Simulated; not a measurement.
# S4Br4Ge4, r2SCAN: a self-consistent calculation at fixed positions

Program: an electronic-structure code (development build), plane waves with its own PAW datasets. The cell is a known structure type with other elements put in, at an estimated volume. It was generated, and needn't be a real material.

## Input

Lengths are in Å, energies in eV and positions fractional. Keys for the starting density, mixing and convergence are left out.

```yaml
crystal:
  lattice:
    - [7.753022, 0.0, 0.0]
    - [0.0, 9.171258, 0.0]
    - [0.0, 0.0, 3.734688]
  atoms:
    - { symbol: S, position: [0.825, 0.08, 0.25] }
    - { symbol: S, position: [0.175, 0.92, 0.75] }
    - { symbol: S, position: [0.325, 0.42, 0.25] }
    - { symbol: S, position: [0.675, 0.58, 0.75] }
    - { symbol: Br, position: [0.515, 0.835, 0.25] }
    - { symbol: Br, position: [0.485, 0.165, 0.75] }
    - { symbol: Br, position: [0.015, 0.665, 0.25] }
    - { symbol: Br, position: [0.985, 0.335, 0.75] }
    - { symbol: Ge, position: [0.12, 0.145, 0.25] }
    - { symbol: Ge, position: [0.88, 0.855, 0.75] }
    - { symbol: Ge, position: [0.62, 0.355, 0.25] }
    - { symbol: Ge, position: [0.38, 0.645, 0.75] }
kpoints:
  mp_grid: { grid: [3, 2, 5], shift: [0.5, 0.0, 0.5] }
magnetization:
  spin_polarized: false
scf:
  occupations: { method: fermi_dirac }
  lower_state_search: "off"
hamiltonian:
  pseudopotentials: { kind: paw }
  xc: r2scan
basis:
  ecutwfc: 500
```

## Result

- Free energy: -32006.1677 eV per cell, -2667.1806 eV per atom (its zero depends on the PAW datasets)
- Energy extrapolated to zero smearing: -32006.0368 eV per cell
- Valence electrons: 108
- k-points at the start of the run: 12
- Spin: not polarised

Electrons near each atom are the smooth valence density's integral over a sphere (radii in Å: S 1.32, Br 1.40, Ge 1.40). The spheres may overlap, only waves up to 11 Å⁻¹ are summed, and the values aren't ionic charges.

| Atom | Electrons |
|---|---|
| S 1 | 5.15 |
| S 2 | 5.15 |
| S 3 | 5.15 |
| S 4 | 5.15 |
| Br 5 | 6.04 |
| Br 6 | 6.04 |
| Br 7 | 6.04 |
| Br 8 | 6.04 |
| Ge 9 | 12.57 |
| Ge 10 | 12.57 |
| Ge 11 | 12.57 |
| Ge 12 | 12.57 |

Long-wave Fourier components of the smooth valence density, as its integral over the cell times exp(-iG·r), in electrons:

| h k l | d, Å | Re | Im |
|---|---|---|---|
| 1 1 0 | 5.921 | 18.4 | 0.00 |
| 1 -1 0 | 5.921 | 18.4 | 0.00 |
| 0 2 0 | 4.586 | -11.5 | 0.00 |
| 1 2 0 | 3.947 | -19.0 | 0.00 |
| 1 -2 0 | 3.947 | 19.0 | 0.00 |
| 2 0 0 | 3.877 | 10.2 | 0.00 |
| 2 1 0 | 3.571 | -25.2 | 0.00 |
| 2 -1 0 | 3.571 | 25.2 | 0.00 |
| 0 1 1 | 3.459 | -26.2 | 0.00 |
| 0 1 -1 | 3.459 | 26.2 | 0.00 |
| 1 1 1 | 3.159 | -7.26 | 0.00 |
| 1 1 -1 | 3.159 | 7.26 | 0.00 |
| 1 -1 1 | 3.159 | -7.26 | 0.00 |
| 1 -1 -1 | 3.159 | 7.26 | 0.00 |

This state isn't known to be the ground state.
